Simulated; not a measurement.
# F6Ti2, PBE with spin-orbit coupling: a self-consistent calculation at fixed positions

Program: an electronic-structure code (development build), plane waves with its own PAW datasets. The cell is a known structure type with other elements put in, at an estimated volume. It was generated, and needn't be a real material.

## Input

Lengths are in Å, energies in eV and positions fractional. Keys for the starting density, mixing and convergence are left out.

```yaml
crystal:
  lattice:
    - [2.265645, -1.650623, -4.136619]
    - [0.0, 2.803159, -4.136619]
    - [3.244779, 1.650623, 4.136619]
  atoms:
    - { symbol: F, position: [0.917, 0.583, 0.75] }
    - { symbol: F, position: [0.25, 0.917, 0.75] }
    - { symbol: F, position: [0.583, 0.25, 0.75] }
    - { symbol: F, position: [0.083, 0.417, 0.25] }
    - { symbol: F, position: [0.75, 0.083, 0.25] }
    - { symbol: F, position: [0.417, 0.75, 0.25] }
    - { symbol: Ti, position: [0.0, 0.0, 0.0], spin: 1, spin_axis: [0.58884, 0.29955, 0.75069] }
    - { symbol: Ti, position: [0.5, 0.5, 0.5], spin: 1, spin_axis: [0.58884, 0.29955, 0.75069] }
kpoints:
  mp_grid: { grid: [4, 4, 4], shift: [0.0, 0.0, 0.5] }
magnetization:
  noncollinear: true
  spin_orbit: true
scf:
  occupations: { method: fermi_dirac, width: 0.0367 }
hamiltonian:
  pseudopotentials: { kind: paw_fr }
  xc: pbe
basis:
  ecutwfc: 420
```

## Result

- Free energy: -9858.9483 eV per cell, -1232.3685 eV per atom (its zero depends on the PAW datasets)
- Energy extrapolated to zero smearing: -9858.9304 eV per cell
- Valence electrons: 66
- k-points at the start of the run: 32
- Spin: spinor wavefunctions
- Total spin moment of the cell: about (1.7, 0.9, 0.4) μB

Electrons near each atom are the smooth valence density's integral over a sphere (radii in Å: F 0.96, Ti 1.40). The spheres may overlap, only waves up to 11 Å⁻¹ are summed, and the values aren't ionic charges. The spin moments are the program's own, under a smooth weight round each atom that overlaps its neighbours', so an atom can show some of a neighbour's spin and they needn't add up to the total.

| Atom | Electrons | Spin moment (x, y, z), μB |
|---|---|---|
| F 1 | 6.71 | 0.06, 0.03, 0.01 |
| F 2 | 6.71 | 0.06, 0.03, 0.01 |
| F 3 | 6.71 | 0.06, 0.03, 0.01 |
| F 4 | 6.71 | 0.06, 0.03, 0.01 |
| F 5 | 6.71 | 0.06, 0.03, 0.01 |
| F 6 | 6.71 | 0.06, 0.03, 0.01 |
| Ti 7 | 11.11 | 0.73, 0.37, 0.17 |
| Ti 8 | 11.11 | 0.73, 0.37, 0.17 |

Long-wave Fourier components of the smooth valence density, as its integral over the cell times exp(-iG·r), in electrons:

| h k l | d, Å | Re | Im |
|---|---|---|---|
| 0 1 -1 | 3.687 | 16.3 | 0.00 |
| 1 1 0 | 3.687 | 16.3 | 0.00 |
| 1 0 -1 | 3.687 | 16.3 | 0.00 |
| 1 0 1 | 2.731 | 13.3 | 0.00 |
| 0 1 1 | 2.731 | 13.3 | 0.00 |
| 1 1 -2 | 2.731 | 13.3 | 0.00 |
| 1 -1 0 | 2.498 | -2.20 | 0.00 |
| 2 1 -1 | 2.498 | -2.20 | 0.00 |
| 1 2 -1 | 2.498 | -2.20 | 0.00 |
| 0 0 2 | 2.347 | -16.2 | 0.00 |
| 1 -1 1 | 2.206 | 22.9 | 0.00 |
| 2 1 0 | 2.206 | -22.9 | 0.00 |
| 1 -1 -1 | 2.206 | -22.9 | 0.00 |
| 1 2 0 | 2.206 | 22.9 | 0.00 |

This state isn't known to be the ground state.
